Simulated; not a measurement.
# KC4O4, PBE: a self-consistent calculation at fixed positions

Program: an electronic-structure code (development build), plane waves with its own PAW datasets. The system is an isolated atom, molecule or cluster in a periodic box.

## Input

Lengths are in Å, energies in eV and positions fractional. Keys for the starting density, mixing and convergence are left out.

```yaml
crystal:
  lattice:
    - [17.28198, 0.0, 0.0]
    - [0.0, 16.521022, 0.0]
    - [0.0, 0.0, 17.32761]
  atoms:
    - { symbol: K, position: [0.482922068, 0.503094819, 0.509999687] }
    - { symbol: C, position: [0.509356688, 0.389943075, 0.624711555] }
    - { symbol: O, position: [0.52262478, 0.341737662, 0.674169976] }
    - { symbol: C, position: [0.374785419, 0.614910426, 0.565696002] }
    - { symbol: O, position: [0.326690321, 0.658262338, 0.584996509] }
    - { symbol: C, position: [0.424632972, 0.42584827, 0.383660851] }
    - { symbol: O, position: [0.401907147, 0.395912371, 0.325830024] }
    - { symbol: C, position: [0.616787758, 0.580876921, 0.477713796] }
    - { symbol: O, position: [0.673309679, 0.616312471, 0.463136607] }
kpoints:
  mp_grid: { grid: [1, 1, 1], shift: [0.0, 0.0, 0.0] }
magnetization:
  spin_polarized: false
scf:
  occupations: { method: fermi_dirac, width: 0.0168 }
  lower_state_search: "off"
hamiltonian:
  pseudopotentials: { kind: paw }
  xc: pbe
total_charge: 1
basis:
  ecutwfc: 420
```

## Result

- Free energy: -4800.5667 eV per cell, -533.3963 eV per atom (its zero depends on the PAW datasets)
- Energy extrapolated to zero smearing: -4800.5667 eV per cell
- Valence electrons: 48
- k-points at the start of the run: 1
- Spin: not polarised

Electrons near each atom are the smooth valence density's integral over a sphere (radii in Å: K 1.40, C 1.06, O 0.95). The spheres may overlap, only waves up to 11 Å⁻¹ are summed, and the values aren't ionic charges.

| Atom | Electrons |
|---|---|
| K 1 | 7.86 |
| C 2 | 4.43 |
| O 3 | 5.84 |
| C 4 | 4.67 |
| O 5 | 5.93 |
| C 6 | 4.47 |
| O 7 | 5.85 |
| C 8 | 4.57 |
| O 9 | 5.88 |

Long-wave Fourier components of the smooth valence density, as its integral over the cell times exp(-iG·r), in electrons:

| h k l | d, Å | Re | Im |
|---|---|---|---|
| 0 0 1 | 17.328 | -37.5 | 3.33 |
| 1 0 0 | 17.282 | -37.2 | -5.15 |
| 0 1 0 | 16.521 | -36.4 | 0.74 |
| 1 0 1 | 12.236 | 28.6 | -0.74 |
| 1 0 -1 | 12.236 | 28.0 | 5.80 |
| 0 1 1 | 11.957 | 28.5 | -5.76 |
| 0 1 -1 | 11.957 | 29.7 | -5.12 |
| 1 1 0 | 11.942 | 28.3 | 7.55 |
| 1 -1 0 | 11.942 | 29.4 | -1.08 |
| 1 1 1 | 9.833 | -23.1 | 6.82 |
| 1 1 -1 | 9.833 | -21.7 | -8.37 |
| 1 -1 1 | 9.833 | -21.4 | -7.81 |
| 1 -1 -1 | 9.833 | -24.6 | 4.46 |
| 0 0 2 | 8.664 | 15.5 | -5.16 |

This state isn't known to be the ground state.
